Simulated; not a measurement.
# F2Ba2O2Pd, r2SCAN: a self-consistent calculation at fixed positions

Program: an electronic-structure code (development build), plane waves with its own PAW datasets. The cell is a slab in vacuum. It was generated, and needn't be a real material.

## Input

Lengths are in Å, energies in eV and positions fractional. Keys for the starting density, mixing and convergence are left out.

```yaml
crystal:
  lattice:
    - [4.125402, 0.0, 0.0]
    - [2.095912, 9.323734, 0.0]
    - [0.0, 0.0, 14.095212]
  atoms:
    - { symbol: F, position: [0.093523, 0.748244, 0.207263] }
    - { symbol: F, position: [0.691594, 0.606666, 0.086047] }
    - { symbol: Ba, position: [0.258654, 0.46575, 0.144683] }
    - { symbol: Ba, position: [0.551106, 0.87074, 0.107184] }
    - { symbol: O, position: [0.960727, 0.043944, 0.015268] }
    - { symbol: O, position: [0.42845, 0.188928, 0.124089] }
    - { symbol: Pd, position: [0.941809, 0.17337, 0.133118] }
kpoints:
  mp_grid: { grid: [5, 2, 1], shift: [0.5, 0.5, 0.0] }
magnetization:
  spin_polarized: true
scf:
  occupations: { method: fermi_dirac, width: 0.0173 }
hamiltonian:
  pseudopotentials: { kind: paw }
  xc: r2scan
basis:
  ecutwfc: 500
```

## Result

- Free energy: -21674.8596 eV per cell, -3096.4085 eV per atom (its zero depends on the PAW datasets)
- Energy extrapolated to zero smearing: -21674.8596 eV per cell
- Valence electrons: 64
- k-points at the start of the run: 5
- Spin: collinear
- Total spin moment of the cell: about 0.0 μB

Electrons near each atom are the smooth valence density's integral over a sphere (radii in Å: F 0.96, Ba 1.40, O 0.95, Pd 1.40). The spheres may overlap, only waves up to 11 Å⁻¹ are summed, and the values aren't ionic charges. The spin moments are the program's own, from other spheres that don't overlap.

| Atom | Electrons | Spin moment, μB |
|---|---|---|
| F 1 | 6.70 | 0.00 |
| F 2 | 6.74 | 0.00 |
| Ba 3 | 7.35 | 0.00 |
| Ba 4 | 7.33 | 0.00 |
| O 5 | 5.43 | -0.04 |
| O 6 | 5.60 | -0.05 |
| Pd 7 | 17.26 | 0.00 |

Long-wave Fourier components of the smooth valence density, as the integral over the cell of the density times exp(-iG·r), in electrons:

| h k l | d, Å | Re | Im |
|---|---|---|---|
| 0 0 1 | 14.095 | 42.9 | -41.3 |
| 0 1 0 | 9.324 | 8.19 | -6.71 |
| 0 1 1 | 7.776 | 3.65 | -8.89 |
| 0 1 -1 | 7.776 | 11.1 | -4.25 |
| 0 0 2 | 7.048 | 1.29 | -48.1 |
| 0 1 2 | 5.622 | -3.84 | -6.37 |
| 0 1 -2 | 5.622 | 13.7 | 1.02 |
| 0 0 3 | 4.698 | -23.9 | -24.2 |
| 0 2 0 | 4.662 | -7.81 | -17.0 |
| 0 2 1 | 4.426 | -10.9 | -2.79 |
| 0 2 -1 | 4.426 | 8.47 | -23.1 |
| 0 1 3 | 4.196 | -6.73 | 3.77 |
| 0 1 -3 | 4.196 | 10.6 | 9.61 |
| 1 1 0 | 4.031 | 7.91 | -3.80 |

This state isn't known to be the ground state.
